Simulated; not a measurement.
# Na6Ti2O6, r2SCAN: a self-consistent calculation at fixed positions

Program: an electronic-structure code (development build), plane waves with its own PAW datasets. The cell is a known structure type with other elements put in, at an estimated volume. It was generated, and needn't be a real material.

## Input

Lengths are in Å, energies in eV and positions fractional. Keys for the starting density, mixing and convergence are left out.

```yaml
crystal:
  lattice:
    - [5.81664313, 0.0, 0.0]
    - [0.49652236, 5.95400281, 0.0]
    - [0.08105479, 2.77203677, 5.81370161]
  atoms:
    - { symbol: Na, position: [0.4366, 0.2585, 0.7445] }
    - { symbol: Na, position: [0.5634, 0.7415, 0.2555] }
    - { symbol: Ti, position: [0.359, 0.1907, 0.3115] }
    - { symbol: Ti, position: [0.641, 0.8093, 0.6885] }
    - { symbol: Na, position: [0.8556, 0.2345, 0.0237] }
    - { symbol: Na, position: [0.1444, 0.7655, 0.9763] }
    - { symbol: O, position: [0.3075, 0.923, 0.6242] }
    - { symbol: O, position: [0.6925, 0.077, 0.3758] }
    - { symbol: O, position: [0.2556, 0.47, 0.3429] }
    - { symbol: O, position: [0.7444, 0.53, 0.6571] }
    - { symbol: O, position: [0.246, 0.1008, 0.0995] }
    - { symbol: O, position: [0.754, 0.8992, 0.9005] }
    - { symbol: Na, position: [0.0629, 0.7683, 0.4444] }
    - { symbol: Na, position: [0.9371, 0.2317, 0.5556] }
kpoints:
  mp_grid: { grid: [3, 4, 3], shift: [0.0, 0.5, 0.0] }
magnetization:
  spin_polarized: false
scf:
  occupations: { method: fermi_dirac, width: 0.107 }
  lower_state_search: "off"
hamiltonian:
  pseudopotentials: { kind: paw }
  xc: r2scan
basis:
  ecutwfc: 500
```

## Result

- Free energy: -17366.1195 eV per cell, -1240.4371 eV per atom (its zero depends on the PAW datasets)
- Energy extrapolated to zero smearing: -17366.0818 eV per cell
- Valence electrons: 114
- k-points at the start of the run: 18
- Spin: not polarised

Electrons near each atom are the smooth valence density's integral over a sphere (radii in Å: Na 1.40, Ti 1.40, O 0.95). The spheres may overlap, only waves up to 11 Å⁻¹ are summed, and the values aren't ionic charges.

| Atom | Electrons |
|---|---|
| Na 1 | 8.35 |
| Na 2 | 8.35 |
| Ti 3 | 12.05 |
| Ti 4 | 12.05 |
| Na 5 | 8.42 |
| Na 6 | 8.42 |
| O 7 | 5.72 |
| O 8 | 5.72 |
| O 9 | 5.72 |
| O 10 | 5.72 |
| O 11 | 5.70 |
| O 12 | 5.70 |
| Na 13 | 8.41 |
| Na 14 | 8.41 |

Long-wave Fourier components of the smooth valence density, as its integral over the cell times exp(-iG·r), in electrons:

| h k l | d, Å | Re | Im |
|---|---|---|---|
| 0 0 1 | 5.814 | -12.4 | 0.00 |
| 1 0 0 | 5.795 | -7.11 | 0.00 |
| 0 1 0 | 5.374 | 17.7 | 0.00 |
| 0 1 1 | 5.223 | -3.95 | 0.00 |
| 1 0 -1 | 4.158 | 19.1 | 0.00 |
| 1 1 0 | 4.121 | -8.22 | 0.00 |
| 1 0 1 | 4.052 | -11.4 | 0.00 |
| 1 1 1 | 4.002 | 12.4 | 0.00 |
| 1 -1 0 | 3.781 | 1.09 | 0.00 |
| 1 -1 -1 | 3.768 | -5.21 | 0.00 |
| 0 1 -1 | 3.301 | 8.25 | 0.00 |
| 0 1 2 | 3.196 | 2.32 | 0.00 |
| 0 2 1 | 2.975 | -19.9 | 0.00 |
| 1 1 -1 | 2.955 | 2.15 | 0.00 |

This state isn't known to be the ground state.
